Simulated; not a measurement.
# BaMg4Sn3, PBE0: a self-consistent calculation at fixed positions

Program: an electronic-structure code (development build), plane waves with its own PAW datasets. The cell is a known structure type with other elements put in, at an estimated volume. It was generated, and needn't be a real material.

## Input

Lengths are in Å, energies in eV and positions fractional. Keys for the starting density, mixing and convergence are left out.

```yaml
crystal:
  lattice:
    - [4.828274, 0.0, 0.0]
    - [0.0, 4.828274, 0.0]
    - [0.0, 0.0, 9.113647]
  atoms:
    - { symbol: Ba, position: [0.0, 0.0, 0.0] }
    - { symbol: Mg, position: [0.0, 0.5, 0.31879] }
    - { symbol: Mg, position: [0.5, 0.0, 0.31879] }
    - { symbol: Mg, position: [0.0, 0.5, 0.68121] }
    - { symbol: Mg, position: [0.5, 0.0, 0.68121] }
    - { symbol: Sn, position: [0.0, 0.0, 0.5] }
    - { symbol: Sn, position: [0.5, 0.5, 0.14723] }
    - { symbol: Sn, position: [0.5, 0.5, 0.85277] }
kpoints:
  mp_grid: { grid: [2, 2, 1], shift: [0, 0, 0] }
magnetization:
  spin_polarized: false
scf:
  occupations: { method: fermi_dirac }
hamiltonian:
  pseudopotentials: { kind: paw }
  xc: pbe0
basis:
  ecutwfc: 420
```

## Result

The hybrid ran on the mesh above. Its free energy and density were then corrected to a 4×4×2 mesh, by adding the change that a PBE run showed between the two meshes.

- Free energy: -31736.2475 eV per cell, -3967.0309 eV per atom (its zero depends on the PAW datasets)
- Valence electrons: 92
- k-points at the start of the run: 3
- Spin: not polarised

Electrons near each atom are the smooth valence density's integral over a sphere (radii in Å: Ba 1.40, Mg 1.40, Sn 1.40). The spheres may overlap, only waves up to 11 Å⁻¹ are summed, and the values aren't ionic charges.

| Atom | Electrons |
|---|---|
| Ba 1 | 7.37 |
| Mg 2 | 8.91 |
| Mg 3 | 8.91 |
| Mg 4 | 8.91 |
| Mg 5 | 8.91 |
| Sn 6 | 12.44 |
| Sn 7 | 12.44 |
| Sn 8 | 12.44 |

Long-wave Fourier components of the smooth valence density, as its integral over the cell times exp(-iG·r), in electrons:

| h k l | d, Å | Re | Im |
|---|---|---|---|
| 0 0 1 | 9.114 | -4.49 | 0.00 |
| 0 1 0 | 4.828 | -4.88 | 0.00 |
| 1 0 0 | 4.828 | -4.88 | 0.00 |
| 0 0 2 | 4.557 | -10.8 | 0.00 |
| 0 1 1 | 4.266 | -17.7 | 0.00 |
| 0 1 -1 | 4.266 | -17.7 | 0.00 |
| 1 0 1 | 4.266 | -17.7 | 0.00 |
| 1 0 -1 | 4.266 | -17.7 | 0.00 |
| 1 1 0 | 3.414 | 1.48 | 0.00 |
| 1 -1 0 | 3.414 | 1.48 | 0.00 |
| 0 1 2 | 3.314 | 18.0 | 0.00 |
| 0 1 -2 | 3.314 | 18.0 | 0.00 |
| 1 0 2 | 3.314 | 18.0 | 0.00 |
| 1 0 -2 | 3.314 | 18.0 | 0.00 |

This state isn't known to be the ground state.
